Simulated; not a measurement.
# Sm2In4Rh2, PBE: a self-consistent calculation at fixed positions

Program: an electronic-structure code (development build), plane waves with its own PAW datasets. The cell is strained, with displaced atoms. It was generated, and needn't be a real material.

## Input

Lengths are in Å, energies in eV and positions fractional. Keys for the starting density, mixing and convergence are left out.

```yaml
crystal:
  lattice:
    - [4.367216, 0.025851, 0.041775]
    - [2.15383, -4.989173, 0.021494]
    - [-0.075168, 0.000947, -7.802035]
  atoms:
    - { symbol: Sm, position: [0.07165, 0.864273, 0.747478], spin: 5.0 }
    - { symbol: Sm, position: [0.920683, 0.136416, 0.243135], spin: 5.0 }
    - { symbol: In, position: [0.380269, 0.277667, 0.953423] }
    - { symbol: In, position: [0.643014, 0.721333, 0.452178] }
    - { symbol: In, position: [0.654557, 0.709852, 0.045241] }
    - { symbol: In, position: [0.355118, 0.29047, 0.546529] }
    - { symbol: Rh, position: [0.78148, 0.428191, 0.757445], spin: 1.0 }
    - { symbol: Rh, position: [0.209614, 0.577358, 0.249444], spin: 1.0 }
kpoints:
  mp_grid: { grid: [5, 4, 3], shift: [0.5, 0.0, 0.5] }
magnetization:
  spin_polarized: true
  magnetic_field: 103.73
scf:
  occupations: { method: methfessel_paxton, width: 0.1724 }
hamiltonian:
  pseudopotentials: { kind: paw }
  xc: pbe
basis:
  ecutwfc: 420
```

## Result

- Free energy: -51690.3224 eV per cell, -6461.2903 eV per atom (its zero depends on the PAW datasets)
- Energy extrapolated to zero smearing: -51690.3081 eV per cell
- Valence electrons: 118
- k-points at the start of the run: 31
- Spin: collinear
- Total spin moment of the cell: about 11.3 μB

Electrons near each atom are the smooth valence density's integral over a sphere (radii in Å: Sm 1.40, In 1.40, Rh 1.40). The spheres may overlap, only waves up to 11 Å⁻¹ are summed, and the values aren't ionic charges. The spin moments are the program's own, from other spheres that don't overlap.

| Atom | Electrons | Spin moment, μB |
|---|---|---|
| Sm 1 | 13.82 | 5.49 |
| Sm 2 | 13.83 | 5.49 |
| In 3 | 11.65 | -0.01 |
| In 4 | 11.62 | -0.01 |
| In 5 | 11.66 | -0.01 |
| In 6 | 11.62 | -0.01 |
| Rh 7 | 16.38 | -0.11 |
| Rh 8 | 16.38 | -0.11 |

Long-wave Fourier components of the smooth valence density, as its integral over the cell times exp(-iG·r), in electrons:

| h k l | d, Å | Re | Im |
|---|---|---|---|
| 0 0 1 | 7.801 | 1.24 | 0.00 |
| 0 1 0 | 5.002 | -18.2 | 0.41 |
| 0 1 -1 | 4.211 | -6.15 | -0.88 |
| 0 1 1 | 4.210 | 5.47 | -1.17 |
| 1 0 0 | 4.019 | 1.71 | 1.92 |
| 1 1 0 | 3.985 | 3.52 | 1.68 |
| 0 0 2 | 3.901 | -16.6 | 0.09 |
| 1 0 -1 | 3.599 | 6.77 | 2.94 |
| 1 1 -1 | 3.574 | -7.47 | -0.88 |
| 1 0 1 | 3.548 | -7.02 | 1.24 |
| 1 1 1 | 3.523 | 9.25 | 0.11 |
| 0 1 -2 | 3.076 | 2.48 | 0.59 |
| 0 1 2 | 3.075 | 2.31 | -1.33 |
| 1 0 -2 | 2.824 | -33.1 | 1.88 |

This state isn't known to be the ground state. An open f shell has many self-consistent states, and a run often ends in a higher one.
